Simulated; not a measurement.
# EuIrGe4Si2, a composed functional +U: a self-consistent calculation at fixed positions

Program: an electronic-structure code (development build), plane waves with its own PAW datasets. The cell is a known structure type with other elements put in, at an estimated volume. It was generated, and needn't be a real material.

## Input

Lengths are in Å, energies in eV and positions fractional. Keys for the starting density, mixing and convergence are left out.

```yaml
crystal:
  lattice:
    - [4.323811, 0.0, 0.0]
    - [0.0, 4.323811, 0.0]
    - [0.0, 0.0, 8.524939]
  atoms:
    - { symbol: Eu, position: [0.0, 0.0, 0.5] }
    - { symbol: Ir, position: [0.0, 0.0, 0.0] }
    - { symbol: Ge, position: [0.0, 0.5, 0.167] }
    - { symbol: Ge, position: [0.5, 0.0, 0.167] }
    - { symbol: Ge, position: [0.0, 0.5, 0.833] }
    - { symbol: Ge, position: [0.5, 0.0, 0.833] }
    - { symbol: Si, position: [0.5, 0.5, 0.3578] }
    - { symbol: Si, position: [0.5, 0.5, 0.6422] }
kpoints:
  mp_grid: { grid: [4, 4, 2], shift: [0.5, 0.5, 0.0] }
magnetization:
  spin_polarized: false
scf:
  occupations: { method: fermi_dirac }
hamiltonian:
  pseudopotentials: { kind: paw }
  xc:
    exchange: { pbe: { weight: 1.0, kappa: 1.212, mu: 0.2419 } }
    correlation: { pbe: { weight: 1.0, beta: 0.0824 } }
  hubbard:
    projectors: all-electron-ortho-atomic
    sites: [{ species: Eu, l: f, u_eff: 6.96 }]
basis:
  ecutwfc: 420
```

## Result

- Free energy: -39264.3254 eV per cell, -4908.0407 eV per atom (its zero depends on the PAW datasets)
- Energy extrapolated to zero smearing: -39264.2339 eV per cell
- Valence electrons: 98
- k-points at the start of the run: 16 (the crystal's symmetry wasn't imposed)
- Spin: not polarised

Electrons near each atom are the smooth valence density's integral over a sphere (radii in Å: Eu 1.40, Ir 1.40, Ge 1.40, Si 1.40). The spheres may overlap, only waves up to 11 Å⁻¹ are summed, and the values aren't ionic charges.

| Atom | Electrons |
|---|---|
| Eu 1 | 14.61 |
| Ir 2 | 16.21 |
| Ge 3 | 12.95 |
| Ge 4 | 12.95 |
| Ge 5 | 12.95 |
| Ge 6 | 12.95 |
| Si 7 | 3.30 |
| Si 8 | 3.30 |

Eigenvalues of the Hubbard occupation matrices (for one spin):

- Eu 1 4f: 0.00 0.00 0.01 0.18 1.00 1.00 1.00

Long-wave Fourier components of the smooth valence density, as its integral over the cell times exp(-iG·r), in electrons:

| h k l | d, Å | Re | Im |
|---|---|---|---|
| 0 0 1 | 8.525 | 22.4 | 0.00 |
| 0 1 0 | 4.324 | 20.9 | 0.00 |
| 1 0 0 | 4.324 | 20.9 | 0.00 |
| 0 0 2 | 4.263 | 1.41 | 0.00 |
| 0 1 1 | 3.856 | 3.09 | 0.00 |
| 0 1 -1 | 3.856 | 3.09 | 0.00 |
| 1 0 1 | 3.856 | 3.08 | 0.00 |
| 1 0 -1 | 3.856 | 3.08 | 0.00 |
| 1 1 0 | 3.057 | -17.0 | 0.00 |
| 1 -1 0 | 3.057 | -17.0 | 0.00 |
| 0 1 2 | 3.035 | 20.2 | 0.00 |
| 0 1 -2 | 3.035 | 20.2 | 0.00 |
| 1 0 2 | 3.035 | 20.2 | 0.00 |
| 1 0 -2 | 3.035 | 20.2 | 0.00 |

This state isn't known to be the ground state.
